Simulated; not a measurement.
# B2Fe4, r2SCAN: a self-consistent calculation at fixed positions

Program: an electronic-structure code (development build), plane waves with its own PAW datasets. The cell is disordered. It was generated, and needn't be a real material.

## Input

Lengths are in Å, energies in eV and positions fractional. Keys for the starting density, mixing and convergence are left out.

```yaml
crystal:
  lattice:
    - [3.312129, -0.058608, 0.278098]
    - [-0.021434, 3.909693, 0.526435]
    - [0.78916, -0.228936, 4.435772]
  atoms:
    - { symbol: B, position: [0.232737, 0.680968, 0.496353] }
    - { symbol: B, position: [0.875263, 0.833513, 0.231691] }
    - { symbol: Fe, position: [0.603287, 0.847246, 0.746032] }
    - { symbol: Fe, position: [0.995934, 0.45934, 0.942298] }
    - { symbol: Fe, position: [0.394879, 0.123852, 0.184325] }
    - { symbol: Fe, position: [0.757063, 0.372478, 0.4806] }
kpoints:
  mp_grid: { grid: [6, 5, 4], shift: [0.5, 0.0, 0.5] }
magnetization:
  spin_polarized: false
scf:
  occupations: { method: fermi_dirac, width: 0.0722 }
  lower_state_search: "off"
hamiltonian:
  pseudopotentials: { kind: paw }
  xc: r2scan
basis:
  ecutwfc: 500
```

## Result

- Free energy: -18251.7055 eV per cell, -3041.9509 eV per atom (its zero depends on the PAW datasets)
- Energy extrapolated to zero smearing: -18251.6274 eV per cell
- Valence electrons: 70
- k-points at the start of the run: 60
- Spin: not polarised

Electrons near each atom are the smooth valence density's integral over a sphere (radii in Å: B 1.15, Fe 1.40). The spheres may overlap, only waves up to 11 Å⁻¹ are summed, and the values aren't ionic charges.

| Atom | Electrons |
|---|---|
| B 1 | 3.20 |
| B 2 | 3.19 |
| Fe 3 | 16.40 |
| Fe 4 | 16.42 |
| Fe 5 | 16.61 |
| Fe 6 | 16.73 |

Long-wave Fourier components of the smooth valence density, as its integral over the cell times exp(-iG·r), in electrons:

| h k l | d, Å | Re | Im |
|---|---|---|---|
| 0 0 1 | 4.343 | 2.48 | 2.15 |
| 0 1 0 | 3.930 | -4.81 | -7.72 |
| 1 0 0 | 3.210 | -5.20 | 11.7 |
| 0 1 1 | 3.047 | -14.3 | -3.74 |
| 1 0 1 | 2.977 | -4.35 | -10.4 |
| 0 1 -1 | 2.797 | 16.3 | 5.31 |
| 1 -1 0 | 2.528 | -18.7 | -4.42 |
| 1 1 0 | 2.446 | -21.7 | -10.6 |
| 1 1 1 | 2.405 | -15.0 | 0.44 |
| 1 -1 1 | 2.342 | -21.5 | 2.36 |
| 1 0 -1 | 2.311 | 15.1 | -12.9 |
| 0 0 2 | 2.171 | 0.38 | 0.86 |
| 1 0 2 | 2.064 | 12.2 | 17.1 |
| 1 -1 -1 | 2.056 | 16.6 | 4.92 |

This state isn't known to be the ground state.
